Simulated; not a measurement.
# P2Sr2Ag2, PBE: a self-consistent calculation at fixed positions

Program: an electronic-structure code (development build), plane waves with its own PAW datasets. The cell matches entry 7209350 of the Crystallography Open Database, at 1.016 times its volume per atom.

## Input

Lengths are in Å, energies in eV and positions fractional. Keys for the starting density, mixing and convergence are left out.

```yaml
crystal:
  lattice:
    - [4.432224, 0.0, 0.0]
    - [-2.216112, 3.838423, 0.0]
    - [0.0, 0.0, 8.273351]
  atoms:
    - { symbol: P, position: [0.3333, 0.6667, 0.25] }
    - { symbol: P, position: [0.6666, 0.3333, 0.75] }
    - { symbol: Sr, position: [0.0, 0.0, 0.0] }
    - { symbol: Sr, position: [0.0, 0.0, 0.5] }
    - { symbol: Ag, position: [0.3333, 0.6667, 0.75] }
    - { symbol: Ag, position: [0.6666, 0.3333, 0.25] }
kpoints:
  mp_grid: { grid: [5, 5, 2], shift: [0.0, 0.0, 0.5] }
magnetization:
  spin_polarized: false
scf:
  occupations: { method: fermi_dirac }
  lower_state_search: "off"
hamiltonian:
  pseudopotentials: { kind: paw }
  xc: pbe
basis:
  ecutwfc: 420
```

## Result

- Free energy: -23785.5392 eV per cell, -3964.2565 eV per atom (its zero depends on the PAW datasets)
- Energy extrapolated to zero smearing: -23785.5346 eV per cell
- Valence electrons: 68
- k-points at the start of the run: 9
- Spin: not polarised

Electrons near each atom are the smooth valence density's integral over a sphere (radii in Å: P 1.39, Sr 1.40, Ag 1.40). The spheres may overlap, only waves up to 11 Å⁻¹ are summed, and the values aren't ionic charges.

| Atom | Electrons |
|---|---|
| P 1 | 4.50 |
| P 2 | 4.50 |
| Sr 3 | 8.03 |
| Sr 4 | 8.03 |
| Ag 5 | 18.18 |
| Ag 6 | 18.18 |

Long-wave Fourier components of the smooth valence density, as its integral over the cell times exp(-iG·r), in electrons:

| h k l | d, Å | Re | Im |
|---|---|---|---|
| 0 0 2 | 4.137 | -23.7 | 0.00 |
| 0 1 0 | 3.838 | -5.60 | 0.00 |
| 1 0 0 | 3.838 | -5.61 | -0.01 |
| 1 -1 0 | 3.838 | -5.61 | -0.01 |
| 0 1 1 | 3.482 | -19.9 | 0.00 |
| 0 1 -1 | 3.482 | 19.9 | 0.00 |
| 1 0 1 | 3.482 | 19.8 | 0.01 |
| 1 0 -1 | 3.482 | -19.8 | -0.01 |
| 1 -1 1 | 3.482 | -19.8 | -0.01 |
| 1 -1 -1 | 3.482 | 19.8 | 0.01 |
| 0 1 2 | 2.814 | 22.1 | 0.00 |
| 0 1 -2 | 2.814 | 22.1 | 0.00 |
| 1 0 2 | 2.814 | 22.1 | 0.00 |
| 1 0 -2 | 2.814 | 22.1 | 0.00 |

This state isn't known to be the ground state.
